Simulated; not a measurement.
# Mn2As2O2, PBEsol with spin-orbit coupling: a self-consistent calculation at fixed positions

Program: an electronic-structure code (development build), plane waves with its own PAW datasets. The cell is a known structure type with other elements put in, at an estimated volume. It was generated, and needn't be a real material.

## Input

Lengths are in Å, energies in eV and positions fractional. Keys for the starting density, mixing and convergence are left out.

```yaml
crystal:
  lattice:
    - [4.165295, 0.0, 0.0]
    - [0.0, 4.165295, 0.0]
    - [0.0, 0.0, 6.037381]
  atoms:
    - { symbol: Mn, position: [0.0, 0.0, 0.0] }
    - { symbol: Mn, position: [0.5, 0.5, 0.0] }
    - { symbol: As, position: [0.0, 0.5, 0.758] }
    - { symbol: As, position: [0.5, 0.0, 0.242] }
    - { symbol: O, position: [0.0, 0.0, 0.5] }
    - { symbol: O, position: [0.5, 0.5, 0.5] }
kpoints:
  mp_grid: { grid: [4, 4, 3], shift: [0.5, 0.5, 0.5] }
magnetization:
  noncollinear: true
  spin_orbit: true
scf:
  occupations: { method: gaussian, width: 0.1783 }
hamiltonian:
  pseudopotentials: { kind: paw_fr }
  xc: pbesol
basis:
  ecutwfc: 420
```

## Result

- Free energy: -18475.4321 eV per cell, -3079.2387 eV per atom (its zero depends on the PAW datasets)
- Energy extrapolated to zero smearing: -18475.3221 eV per cell
- Valence electrons: 72
- k-points at the start of the run: 6
- Spin: spinor wavefunctions, with every site's spin moment under 0.01 μB

Electrons near each atom are the smooth valence density's integral over a sphere (radii in Å: Mn 1.40, As 1.40, O 0.95). The spheres may overlap, only waves up to 11 Å⁻¹ are summed, and the values aren't ionic charges.

| Atom | Electrons |
|---|---|
| Mn 1 | 14.29 |
| Mn 2 | 14.29 |
| As 3 | 13.80 |
| As 4 | 13.80 |
| O 5 | 5.26 |
| O 6 | 5.26 |

Long-wave Fourier components of the smooth valence density, as its integral over the cell times exp(-iG·r), in electrons:

| h k l | d, Å | Re | Im |
|---|---|---|---|
| 0 0 1 | 6.037 | 17.1 | 0.00 |
| 0 1 1 | 3.429 | 0.00 | -21.4 |
| 0 1 -1 | 3.429 | 0.00 | 21.4 |
| 1 0 1 | 3.429 | 0.00 | 21.4 |
| 1 0 -1 | 3.429 | 0.00 | -21.4 |
| 0 0 2 | 3.019 | 9.90 | 0.00 |
| 1 1 0 | 2.945 | 9.32 | 0.00 |
| 1 -1 0 | 2.945 | 9.32 | 0.00 |
| 1 1 1 | 2.647 | 10.1 | 0.00 |
| 1 1 -1 | 2.647 | 10.1 | 0.00 |
| 1 -1 1 | 2.647 | 10.1 | 0.00 |
| 1 -1 -1 | 2.647 | 10.1 | 0.00 |
| 0 1 2 | 2.444 | 0.00 | -2.07 |
| 0 1 -2 | 2.444 | 0.00 | 2.07 |

A later search on this cell and these settings reached a lower state, so the state above isn't the ground state.
